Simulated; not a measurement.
# YPd3, a composed functional: a self-consistent calculation at fixed positions

Program: an electronic-structure code (development build), plane waves with its own PAW datasets. The cell matches entry 1537788 of the Crystallography Open Database, at 1.013 times its volume per atom.

## Input

Lengths are in Å, energies in eV and positions fractional. Keys for the starting density, mixing and convergence are left out.

```yaml
crystal:
  lattice:
    - [4.09042996, 0.0, 0.0]
    - [0.0, 4.09042996, 0.0]
    - [0.0, 0.0, 4.09042996]
  atoms:
    - { symbol: "Y", position: [0.0, 0.0, 0.0], spin: 0.0 }
    - { symbol: Pd, position: [0.0, 0.5, 0.5], spin: 1.0 }
    - { symbol: Pd, position: [0.5, 0.0, 0.5], spin: 1.0 }
    - { symbol: Pd, position: [0.5, 0.5, 0.0], spin: 1.0 }
kpoints:
  mp_grid: { grid: [3, 3, 3], shift: [0, 0, 0] }
magnetization:
  spin_polarized: true
scf:
  occupations: { method: fermi_dirac }
hamiltonian:
  pseudopotentials: { kind: paw }
  xc:
    exchange: hjs_pbesol
    correlation: pbesol
    exx: { coeff: 0.341, omega: 0.18 }
basis:
  ecutwfc: 420
```

## Result

The hybrid ran on the mesh above. Its free energy and density were then corrected to a 5×5×5 mesh, by adding the change that a PBEsol run showed between the two meshes.

- Free energy: -24626.9345 eV per cell, -6156.7336 eV per atom (its zero depends on the PAW datasets)
- Valence electrons: 65
- k-points at the start of the run: 4
- Spin: collinear
- Total spin moment of the cell: about -0.2 μB

Electrons near each atom are the smooth valence density's integral over a sphere (radii in Å: Y 1.40, Pd 1.40). The spheres may overlap, only waves up to 11 Å⁻¹ are summed, and the values aren't ionic charges. The spin moments are the program's own, from other spheres that don't overlap.

| Atom | Electrons | Spin moment, μB |
|---|---|---|
| Y 1 | 8.94 | -0.03 |
| Pd 2 | 17.42 | -0.03 |
| Pd 3 | 17.42 | -0.03 |
| Pd 4 | 17.42 | -0.03 |

Long-wave Fourier components of the smooth valence density, as its integral over the cell times exp(-iG·r), in electrons:

| h k l | d, Å | Re | Im |
|---|---|---|---|
| 0 0 1 | 4.090 | -7.21 | 0.00 |
| 0 1 0 | 4.090 | -7.21 | 0.00 |
| 1 0 0 | 4.090 | -7.21 | 0.00 |
| 0 1 1 | 2.892 | -6.38 | 0.00 |
| 0 1 -1 | 2.892 | -6.38 | 0.00 |
| 1 0 1 | 2.892 | -6.38 | 0.00 |
| 1 0 -1 | 2.892 | -6.38 | 0.00 |
| 1 1 0 | 2.892 | -6.38 | 0.00 |
| 1 -1 0 | 2.892 | -6.38 | 0.00 |
| 1 1 1 | 2.362 | 31.6 | 0.00 |
| 1 1 -1 | 2.362 | 31.6 | 0.00 |
| 1 -1 1 | 2.362 | 31.6 | 0.00 |
| 1 -1 -1 | 2.362 | 31.6 | 0.00 |
| 0 0 2 | 2.045 | 26.0 | 0.00 |

This state isn't known to be the ground state.
